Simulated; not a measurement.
# Zr2N2Br2, HSE06: a self-consistent calculation at fixed positions

Program: an electronic-structure code (development build), plane waves with its own PAW datasets. The cell matches entry 1537487 of the Crystallography Open Database, at 0.986 times its volume per atom.

## Input

Lengths are in Å, energies in eV and positions fractional. Keys for the starting density, mixing and convergence are left out.

```yaml
crystal:
  lattice:
    - [4.097099, 0.0, 0.0]
    - [0.0, 3.564556, 0.0]
    - [0.0, 0.0, 8.661045]
  atoms:
    - { symbol: Zr, position: [0.0, 0.5, 0.095] }
    - { symbol: Zr, position: [0.5, 0.0, 0.905] }
    - { symbol: "N", position: [0.0, 0.0, 0.965] }
    - { symbol: "N", position: [0.5, 0.5, 0.035] }
    - { symbol: Br, position: [0.0, 0.0, 0.35] }
    - { symbol: Br, position: [0.5, 0.5, 0.65] }
kpoints:
  mp_grid: { grid: [3, 4, 1], shift: [0, 0, 0] }
magnetization:
  spin_polarized: false
scf:
  occupations: { method: fermi_dirac }
hamiltonian:
  pseudopotentials: { kind: paw }
  xc: hse06
basis:
  ecutwfc: 420
```

## Result

The hybrid ran on the mesh above. Its free energy and density were then corrected to a 5×5×2 mesh, by adding the change that a PBE run showed between the two meshes.

- Free energy: -14720.3073 eV per cell, -2453.3846 eV per atom (its zero depends on the PAW datasets)
- Valence electrons: 48
- k-points at the start of the run: 6
- Spin: not polarised

Electrons near each atom are the smooth valence density's integral over a sphere (radii in Å: Zr 1.40, N 1.02, Br 1.40). The spheres may overlap, only waves up to 11 Å⁻¹ are summed, and the values aren't ionic charges.

| Atom | Electrons |
|---|---|
| Zr 1 | 10.31 |
| Zr 2 | 10.31 |
| N 3 | 5.13 |
| N 4 | 5.13 |
| Br 5 | 6.10 |
| Br 6 | 6.10 |

Long-wave Fourier components of the smooth valence density, as its integral over the cell times exp(-iG·r), in electrons:

| h k l | d, Å | Re | Im |
|---|---|---|---|
| 0 0 1 | 8.661 | 19.7 | 0.00 |
| 0 0 2 | 4.330 | 10.9 | 0.00 |
| 1 0 1 | 3.704 | 0.00 | -12.6 |
| 1 0 -1 | 3.704 | 0.00 | 12.6 |
| 0 1 1 | 3.296 | 0.00 | 3.30 |
| 0 1 -1 | 3.296 | 0.00 | -3.30 |
| 1 0 2 | 2.976 | 0.00 | -2.51 |
| 1 0 -2 | 2.976 | 0.00 | 2.51 |
| 0 0 3 | 2.887 | 8.35 | 0.00 |
| 0 1 2 | 2.752 | 0.00 | 17.1 |
| 0 1 -2 | 2.752 | 0.00 | -17.1 |
| 1 1 0 | 2.689 | 0.76 | 0.00 |
| 1 -1 0 | 2.689 | 0.76 | 0.00 |
| 1 1 1 | 2.568 | -4.27 | 0.00 |

This state isn't known to be the ground state.
